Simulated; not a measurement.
# Ga2B2O6, PBE: a self-consistent calculation at fixed positions

Program: an electronic-structure code (development build), plane waves with its own PAW datasets. The cell is strained, with displaced atoms. It was generated, and needn't be a real material.

## Input

Lengths are in Å, energies in eV and positions fractional. Keys for the starting density, mixing and convergence are left out.

```yaml
crystal:
  lattice:
    - [2.267218, 3.926995, 0.007514]
    - [-2.418206, 4.014167, -0.036852]
    - [0.09627, -2.664593, 4.651548]
  atoms:
    - { symbol: Ga, position: [0.994389, 0.003362, 0.99203] }
    - { symbol: Ga, position: [0.50021, 0.489058, 0.49518] }
    - { symbol: B, position: [0.25511, 0.245591, 0.759527] }
    - { symbol: B, position: [0.756696, 0.756244, 0.247797] }
    - { symbol: O, position: [0.5639, 0.935846, 0.750769] }
    - { symbol: O, position: [0.248568, 0.563671, 0.760033] }
    - { symbol: O, position: [0.948564, 0.247521, 0.750417] }
    - { symbol: O, position: [0.451342, 0.050437, 0.245859] }
    - { symbol: O, position: [0.756889, 0.442868, 0.255858] }
    - { symbol: O, position: [0.056105, 0.747316, 0.25546] }
kpoints:
  mp_grid: { grid: [5, 5, 4], shift: [0.5, 0.5, 0.0] }
magnetization:
  spin_polarized: false
scf:
  occupations: { method: fermi_dirac }
  lower_state_search: "off"
hamiltonian:
  pseudopotentials: { kind: paw }
  xc: pbe
basis:
  ecutwfc: 420
```

## Result

- Free energy: -11287.9952 eV per cell, -1128.7995 eV per atom (its zero depends on the PAW datasets)
- Energy extrapolated to zero smearing: -11287.9952 eV per cell
- Valence electrons: 68
- k-points at the start of the run: 51
- Spin: not polarised

Electrons near each atom are the smooth valence density's integral over a sphere (radii in Å: Ga 1.40, B 1.15, O 0.95). The spheres may overlap, only waves up to 11 Å⁻¹ are summed, and the values aren't ionic charges.

| Atom | Electrons |
|---|---|
| Ga 1 | 12.86 |
| Ga 2 | 12.78 |
| B 3 | 4.74 |
| B 4 | 5.09 |
| O 5 | 5.89 |
| O 6 | 5.87 |
| O 7 | 5.95 |
| O 8 | 5.92 |
| O 9 | 5.86 |
| O 10 | 5.97 |

Long-wave Fourier components of the smooth valence density, as its integral over the cell times exp(-iG·r), in electrons:

| h k l | d, Å | Re | Im |
|---|---|---|---|
| 0 0 1 | 4.641 | 0.27 | 0.18 |
| 0 1 0 | 3.912 | 0.18 | -0.28 |
| 1 0 0 | 3.829 | 0.36 | 0.69 |
| 1 1 -1 | 3.823 | -0.51 | -0.80 |
| 0 1 -1 | 3.565 | 13.7 | -0.49 |
| 1 1 0 | 3.437 | 13.2 | 0.82 |
| 1 0 -1 | 3.429 | 12.9 | -0.89 |
| 1 0 1 | 2.634 | 20.9 | 0.51 |
| 0 1 1 | 2.627 | 20.8 | 1.07 |
| 1 1 -2 | 2.626 | 21.6 | -1.13 |
| 1 2 -1 | 2.341 | 6.29 | 0.21 |
| 1 -1 0 | 2.341 | 6.00 | 0.42 |
| 0 1 -2 | 2.326 | 0.09 | -0.62 |
| 0 0 2 | 2.321 | -7.93 | 2.18 |

This state isn't known to be the ground state.
